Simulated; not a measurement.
# F6NaVCd2, PBE: a self-consistent calculation at fixed positions

Program: an electronic-structure code (development build), plane waves with its own PAW datasets. The cell is a known structure type with other elements put in, at an estimated volume. It was generated, and needn't be a real material.

## Input

Lengths are in Å, energies in eV and positions fractional. Keys for the starting density, mixing and convergence are left out.

```yaml
crystal:
  lattice:
    - [0.0, 3.872899, 3.872899]
    - [3.872899, 0.0, 3.872899]
    - [3.872899, 3.872899, 0.0]
  atoms:
    - { symbol: F, position: [0.77, 0.23, 0.23] }
    - { symbol: F, position: [0.23, 0.77, 0.23] }
    - { symbol: F, position: [0.23, 0.77, 0.77] }
    - { symbol: F, position: [0.77, 0.23, 0.77] }
    - { symbol: F, position: [0.23, 0.23, 0.77] }
    - { symbol: F, position: [0.77, 0.77, 0.23] }
    - { symbol: Na, position: [0.5, 0.5, 0.5] }
    - { symbol: V, position: [0.0, 0.0, 0.0] }
    - { symbol: Cd, position: [0.25, 0.25, 0.25] }
    - { symbol: Cd, position: [0.75, 0.75, 0.75] }
kpoints:
  mp_grid: { grid: [4, 4, 4], shift: [0.0, 0.0, 0.0] }
magnetization:
  spin_polarized: false
scf:
  occupations: { method: cold, width: 0.1529 }
  lower_state_search: "off"
hamiltonian:
  pseudopotentials: { kind: paw }
  xc: pbe
basis:
  ecutwfc: 420
```

## Result

- Free energy: -25759.8721 eV per cell, -2575.9872 eV per atom (its zero depends on the PAW datasets)
- Energy extrapolated to zero smearing: -25759.8791 eV per cell
- Valence electrons: 104
- k-points at the start of the run: 8
- Spin: not polarised

Electrons near each atom are the smooth valence density's integral over a sphere (radii in Å: F 0.96, Na 1.40, V 1.40, Cd 1.40). The spheres may overlap, only waves up to 11 Å⁻¹ are summed, and the values aren't ionic charges.

| Atom | Electrons |
|---|---|
| F 1 | 6.77 |
| F 2 | 6.77 |
| F 3 | 6.77 |
| F 4 | 6.77 |
| F 5 | 6.77 |
| F 6 | 6.77 |
| Na 7 | 8.99 |
| V 8 | 15.11 |
| Cd 9 | 18.63 |
| Cd 10 | 18.63 |

Long-wave Fourier components of the smooth valence density, as its integral over the cell times exp(-iG·r), in electrons:

| h k l | d, Å | Re | Im |
|---|---|---|---|
| 0 0 1 | 4.472 | 7.26 | 0.00 |
| 0 1 0 | 4.472 | 7.26 | 0.00 |
| 1 0 0 | 4.472 | 7.26 | 0.00 |
| 1 1 1 | 4.472 | 7.26 | 0.00 |
| 0 1 1 | 3.873 | -1.71 | 0.00 |
| 1 0 1 | 3.873 | -1.71 | 0.00 |
| 1 1 0 | 3.873 | -1.71 | 0.00 |
| 1 2 1 | 2.739 | 29.7 | 0.00 |
| 2 1 1 | 2.739 | 29.7 | 0.00 |
| 0 1 -1 | 2.739 | 29.7 | 0.00 |
| 1 0 -1 | 2.739 | 29.7 | 0.00 |
| 1 1 2 | 2.739 | 29.7 | 0.00 |
| 1 -1 0 | 2.739 | 29.7 | 0.00 |
| 0 1 2 | 2.335 | -0.24 | 0.00 |

This state isn't known to be the ground state.
